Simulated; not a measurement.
# Ge2W, a composed functional: a self-consistent calculation at fixed positions

Program: an electronic-structure code (development build), plane waves with its own PAW datasets. The cell matches entry 1533014 of the Crystallography Open Database, at 1.036 times its volume per atom.

## Input

Lengths are in Å, energies in eV and positions fractional. Keys for the starting density, mixing and convergence are left out.

```yaml
crystal:
  lattice:
    - [-1.67948078, 1.67948078, 4.14406823]
    - [1.67948078, -1.67948078, 4.14406823]
    - [1.67948078, 1.67948078, -4.14406823]
  atoms:
    - { symbol: Ge, position: [0.3333, 0.3333, 0.0] }
    - { symbol: Ge, position: [0.6667, 0.6667, 0.0] }
    - { symbol: W, position: [0.0, 0.0, 0.0] }
kpoints:
  mp_grid: { grid: [6, 6, 7], shift: [0.0, 0.0, 0.0] }
magnetization:
  spin_polarized: false
scf:
  occupations: { method: fermi_dirac }
  lower_state_search: "off"
hamiltonian:
  pseudopotentials: { kind: paw }
  xc:
    exchange: { pbe: { weight: 1.0, kappa: 1.148, mu: 0.1174 } }
    correlation: lda
basis:
  ecutwfc: 420
```

## Result

- Free energy: -18882.5098 eV per cell, -6294.1699 eV per atom (its zero depends on the PAW datasets)
- Energy extrapolated to zero smearing: -18882.4926 eV per cell
- Valence electrons: 42
- k-points at the start of the run: 76
- Spin: not polarised

Electrons near each atom are the smooth valence density's integral over a sphere (radii in Å: Ge 1.40, W 1.40). The spheres may overlap, only waves up to 11 Å⁻¹ are summed, and the values aren't ionic charges.

| Atom | Electrons |
|---|---|
| Ge 1 | 13.25 |
| Ge 2 | 13.25 |
| W 3 | 12.51 |

Long-wave Fourier components of the smooth valence density, as its integral over the cell times exp(-iG·r), in electrons:

| h k l | d, Å | Re | Im |
|---|---|---|---|
| 1 1 -1 | 4.144 | -1.45 | 0.00 |
| 0 1 0 | 3.113 | -2.20 | 0.00 |
| 0 1 -1 | 3.113 | -2.20 | 0.00 |
| 1 0 0 | 3.113 | -2.20 | 0.00 |
| 1 0 -1 | 3.113 | -2.20 | 0.00 |
| 0 0 1 | 2.375 | 22.0 | 0.00 |
| 1 -1 0 | 2.375 | 22.0 | 0.00 |
| 2 1 -2 | 2.134 | 19.7 | 0.00 |
| 1 2 -2 | 2.134 | 19.7 | 0.00 |
| 1 2 -1 | 2.134 | 19.7 | 0.00 |
| 2 1 -1 | 2.134 | 19.7 | 0.00 |
| 2 2 -2 | 2.072 | -3.47 | 0.00 |
| 0 2 -1 | 2.061 | -3.37 | 0.00 |
| 1 1 0 | 2.061 | -3.37 | 0.00 |

This state isn't known to be the ground state.
